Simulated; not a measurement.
# F4SYb3, PBE: a self-consistent calculation at fixed positions

Program: an electronic-structure code (development build), plane waves with its own PAW datasets. The cell is a crystal's, with a point defect. It was generated, and needn't be a real material.

## Input

Lengths are in Å, energies in eV and positions fractional. Keys for the starting density, mixing and convergence are left out.

```yaml
crystal:
  lattice:
    - [0.049186, 3.808997, 0.015471]
    - [3.888847, 0.049186, -0.010671]
    - [1.995156, 1.891194, -9.407744]
  atoms:
    - { symbol: F, position: [0.921183, 0.417648, 0.157875] }
    - { symbol: F, position: [0.396235, 0.933443, 0.156237] }
    - { symbol: F, position: [0.051183, 0.593989, 0.841126] }
    - { symbol: F, position: [0.610332, 0.096821, 0.830993] }
    - { symbol: S, position: [0.183581, 0.208718, 0.606554] }
    - { symbol: Yb, position: [0.962795, 0.973513, 0.003324] }
    - { symbol: Yb, position: [0.348778, 0.325258, 0.323789] }
    - { symbol: Yb, position: [0.658118, 0.660418, 0.685] }
kpoints:
  mp_grid: { grid: [5, 5, 2], shift: [0.5, 0.5, 0.5] }
magnetization:
  spin_polarized: false
scf:
  occupations: { method: fermi_dirac }
  lower_state_search: "off"
hamiltonian:
  pseudopotentials: { kind: paw }
  xc: pbe
basis:
  ecutwfc: 420
```

## Result

- Free energy: -45533.9828 eV per cell, -5691.7479 eV per atom (its zero depends on the PAW datasets)
- Energy extrapolated to zero smearing: -45533.8313 eV per cell
- Valence electrons: 106
- k-points at the start of the run: 25
- Spin: not polarised

Electrons near each atom are the smooth valence density's integral over a sphere (radii in Å: F 0.96, S 1.32, Yb 1.40). The spheres may overlap, only waves up to 11 Å⁻¹ are summed, and the values aren't ionic charges.

| Atom | Electrons |
|---|---|
| F 1 | 6.72 |
| F 2 | 6.72 |
| F 3 | 6.73 |
| F 4 | 6.74 |
| S 5 | 5.46 |
| Yb 6 | 22.04 |
| Yb 7 | 22.02 |
| Yb 8 | 22.04 |

Long-wave Fourier components of the smooth valence density, as its integral over the cell times exp(-iG·r), in electrons:

| h k l | d, Å | Re | Im |
|---|---|---|---|
| 0 0 1 | 9.410 | 13.7 | 3.91 |
| 0 0 2 | 4.705 | -15.7 | -4.29 |
| 0 1 1 | 3.812 | -1.90 | 5.61 |
| 0 1 0 | 3.803 | 1.19 | -2.07 |
| 1 0 0 | 3.738 | 0.34 | 2.46 |
| 1 0 1 | 3.726 | -1.11 | 9.11 |
| 0 1 2 | 3.313 | 47.6 | 0.33 |
| 0 1 -1 | 3.296 | 49.3 | 7.61 |
| 1 0 -1 | 3.267 | 51.4 | 6.12 |
| 1 0 2 | 3.243 | 46.3 | -1.36 |
| 0 0 3 | 3.137 | 28.2 | -2.56 |
| 1 1 1 | 2.756 | 27.4 | 5.93 |
| 0 1 3 | 2.712 | 9.10 | 1.11 |
| 0 1 -2 | 2.697 | 6.74 | 3.30 |

This state isn't known to be the ground state.
